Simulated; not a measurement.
# Se4Cu2Al2, PBE: a self-consistent calculation at fixed positions

Program: an electronic-structure code (development build), plane waves with its own PAW datasets. The cell is strained, with displaced atoms. It was generated, and needn't be a real material.

## Input

Lengths are in Å, energies in eV and positions fractional. Keys for the starting density, mixing and convergence are left out.

```yaml
crystal:
  lattice:
    - [0.07482, 5.306517, -0.253617]
    - [5.838357, 0.07482, -0.038432]
    - [2.993953, 2.937242, -5.597286]
  atoms:
    - { symbol: Se, position: [0.37513, 0.404351, 0.737472] }
    - { symbol: Se, position: [0.612503, 0.161528, 0.215519] }
    - { symbol: Se, position: [0.858416, 0.86906, 0.765309] }
    - { symbol: Se, position: [0.192598, 0.622975, 0.221268] }
    - { symbol: Cu, position: [0.971637, 0.953018, 0.028015] }
    - { symbol: Cu, position: [0.724597, 0.263171, 0.488691] }
    - { symbol: Al, position: [0.535222, 0.490522, 0.992545] }
    - { symbol: Al, position: [0.261263, 0.744145, 0.503129] }
kpoints:
  mp_grid: { grid: [4, 4, 4], shift: [0.0, 0.0, 0.0] }
magnetization:
  spin_polarized: false
scf:
  occupations: { method: fermi_dirac }
  lower_state_search: "off"
hamiltonian:
  pseudopotentials: { kind: paw }
  xc: pbe
basis:
  ecutwfc: 420
```

## Result

- Free energy: -36204.4513 eV per cell, -4525.5564 eV per atom (its zero depends on the PAW datasets)
- Energy extrapolated to zero smearing: -36204.4511 eV per cell
- Valence electrons: 108
- k-points at the start of the run: 36
- Spin: not polarised

Electrons near each atom are the smooth valence density's integral over a sphere (radii in Å: Se 1.40, Cu 1.40, Al 1.40). The spheres may overlap, only waves up to 11 Å⁻¹ are summed, and the values aren't ionic charges.

| Atom | Electrons |
|---|---|
| Se 1 | 15.27 |
| Se 2 | 15.43 |
| Se 3 | 15.31 |
| Se 4 | 15.30 |
| Cu 5 | 18.51 |
| Cu 6 | 18.51 |
| Al 7 | 3.02 |
| Al 8 | 2.28 |

Long-wave Fourier components of the smooth valence density, as the integral over the cell of the density times exp(-iG·r), in electrons:

| h k l | d, Å | Re | Im |
|---|---|---|---|
| 0 0 1 | 5.433 | 5.58 | -3.71 |
| 0 1 1 | 5.167 | 13.0 | 18.9 |
| 0 1 0 | 5.117 | 8.66 | -10.4 |
| 1 0 1 | 4.938 | 14.9 | -9.03 |
| 1 0 0 | 4.591 | 5.86 | 15.5 |
| 1 1 1 | 3.971 | -0.79 | 0.97 |
| 1 -1 0 | 3.869 | 1.92 | -1.27 |
| 1 1 2 | 3.331 | 33.1 | -41.1 |
| 1 -1 1 | 3.245 | 24.5 | 43.6 |
| 1 0 2 | 3.126 | 11.0 | 18.5 |
| 1 1 0 | 3.094 | 35.5 | 50.9 |
| 0 1 2 | 3.094 | 15.1 | -12.4 |
| 1 -1 -1 | 3.066 | 27.7 | -38.7 |
| 0 1 -1 | 3.062 | 19.7 | 20.9 |

This state isn't known to be the ground state.
